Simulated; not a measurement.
# Rh2Te2, a composed functional: a self-consistent calculation at fixed positions

Program: an electronic-structure code (development build), plane waves with its own PAW datasets. The cell is a known structure type with other elements put in, at an estimated volume. It was generated, and needn't be a real material.

## Input

Lengths are in Å, energies in eV and positions fractional. Keys for the starting density, mixing and convergence are left out.

```yaml
crystal:
  lattice:
    - [1.975964, 3.422466, 0.0]
    - [-1.975964, 3.422466, 0.0]
    - [0.0, 0.0, 5.403677]
  atoms:
    - { symbol: Rh, position: [0.0, 0.0, 0.0], spin: 1.0 }
    - { symbol: Rh, position: [0.0, 0.0, 0.5], spin: -1.0 }
    - { symbol: Te, position: [0.33333, 0.33334, 0.25] }
    - { symbol: Te, position: [0.66666, 0.66667, 0.75] }
kpoints:
  mp_grid: { grid: [3, 3, 2], shift: [0, 0, 0] }
magnetization:
  spin_polarized: true
scf:
  occupations: { method: fermi_dirac }
hamiltonian:
  pseudopotentials: { kind: paw }
  xc:
    exchange: pbe
    correlation: pbe
    exx: { coeff: 0.403, omega: 0.278 }
basis:
  ecutwfc: 420
```

## Result

The hybrid ran on the mesh above. Its free energy and density were then corrected to a 5×5×4 mesh, by adding the change that a PBE run showed between the two meshes.

- Free energy: -26788.2093 eV per cell, -6697.0523 eV per atom (its zero depends on the PAW datasets)
- Valence electrons: 66
- k-points at the start of the run: 6
- Spin: collinear
- Total spin moment of the cell: about -0.4 μB

Electrons near each atom are the smooth valence density's integral over a sphere (radii in Å: Rh 1.40, Te 1.40). The spheres may overlap, only waves up to 11 Å⁻¹ are summed, and the values aren't ionic charges. The spin moments are the program's own, from other spheres that don't overlap.

| Atom | Electrons | Spin moment, μB |
|---|---|---|
| Rh 1 | 16.66 | -0.17 |
| Rh 2 | 16.67 | -0.17 |
| Te 3 | 14.29 | -0.02 |
| Te 4 | 14.29 | -0.02 |

Long-wave Fourier components of the smooth valence density, as its integral over the cell times exp(-iG·r), in electrons:

| h k l | d, Å | Re | Im |
|---|---|---|---|
| 0 1 0 | 3.422 | 13.4 | 0.00 |
| 1 1 0 | 3.422 | 13.4 | 0.00 |
| 1 0 0 | 3.422 | 13.4 | 0.00 |
| 0 1 1 | 2.891 | -15.7 | 0.00 |
| 0 1 -1 | 2.891 | 15.7 | 0.00 |
| 1 1 1 | 2.891 | 15.7 | 0.00 |
| 1 1 -1 | 2.891 | -15.7 | 0.00 |
| 1 0 1 | 2.891 | -15.7 | 0.00 |
| 1 0 -1 | 2.891 | 15.7 | 0.00 |
| 0 0 2 | 2.702 | 2.74 | 0.00 |
| 0 1 2 | 2.121 | 21.0 | 0.00 |
| 0 1 -2 | 2.121 | 21.0 | 0.00 |
| 1 0 2 | 2.121 | 21.0 | 0.00 |
| 1 0 -2 | 2.121 | 21.0 | 0.00 |

This state isn't known to be the ground state.
